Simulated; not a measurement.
# Ba2CuBrO2, PBE: a self-consistent calculation at fixed positions

Program: an electronic-structure code (development build), plane waves with its own PAW datasets. The cell is strained, with displaced atoms. It was generated, and needn't be a real material.

## Input

Lengths are in Å, energies in eV and positions fractional. Keys for the starting density, mixing and convergence are left out.

```yaml
crystal:
  lattice:
    - [4.288242, 0.005913, -0.009427]
    - [-2.139, 3.709362, -0.000738]
    - [-2.164006, 1.220064, 9.768105]
  atoms:
    - { symbol: Ba, position: [0.698139, 0.253909, 0.218197] }
    - { symbol: Ba, position: [0.277723, 0.762443, 0.7709] }
    - { symbol: Cu, position: [0.490303, 0.539871, 0.501472] }
    - { symbol: Br, position: [0.009408, 0.03919, 0.993676] }
    - { symbol: O, position: [0.447503, 0.530941, 0.310576] }
    - { symbol: O, position: [0.529604, 0.389954, 0.660506] }
kpoints:
  mp_grid: { grid: [5, 5, 2], shift: [0.0, 0.0, 0.0] }
magnetization:
  spin_polarized: false
scf:
  occupations: { method: fermi_dirac }
  lower_state_search: "off"
hamiltonian:
  pseudopotentials: { kind: paw }
  xc: pbe
basis:
  ecutwfc: 420
```

## Result

- Free energy: -22448.4220 eV per cell, -3741.4037 eV per atom (its zero depends on the PAW datasets)
- Energy extrapolated to zero smearing: -22448.4220 eV per cell
- Valence electrons: 58
- k-points at the start of the run: 26
- Spin: not polarised

Electrons near each atom are the smooth valence density's integral over a sphere (radii in Å: Ba 1.40, Cu 1.40, Br 1.40, O 0.95). The spheres may overlap, only waves up to 11 Å⁻¹ are summed, and the values aren't ionic charges.

| Atom | Electrons |
|---|---|
| Ba 1 | 7.44 |
| Ba 2 | 7.41 |
| Cu 3 | 19.64 |
| Br 4 | 6.19 |
| O 5 | 5.62 |
| O 6 | 5.80 |

Long-wave Fourier components of the smooth valence density, as its integral over the cell times exp(-iG·r), in electrons:

| h k l | d, Å | Re | Im |
|---|---|---|---|
| 0 0 1 | 9.765 | -14.5 | 0.00 |
| 0 0 2 | 4.883 | 3.60 | -1.92 |
| 1 0 0 | 3.686 | -23.9 | -2.08 |
| 0 1 0 | 3.684 | -20.1 | 0.63 |
| 1 -1 -1 | 3.681 | -19.6 | -1.83 |
| 1 0 -1 | 3.608 | 16.9 | 0.19 |
| 0 1 1 | 3.596 | 17.3 | -2.01 |
| 1 -1 0 | 3.594 | 17.3 | 3.05 |
| 0 1 -1 | 3.315 | 26.3 | -5.26 |
| 1 -1 -2 | 3.312 | 26.4 | 5.47 |
| 1 0 1 | 3.308 | 27.9 | 1.87 |
| 0 0 3 | 3.255 | -6.49 | 3.02 |
| 1 0 -2 | 3.147 | -8.84 | -2.01 |
| 0 1 2 | 3.132 | -12.1 | 4.12 |

This state isn't known to be the ground state.
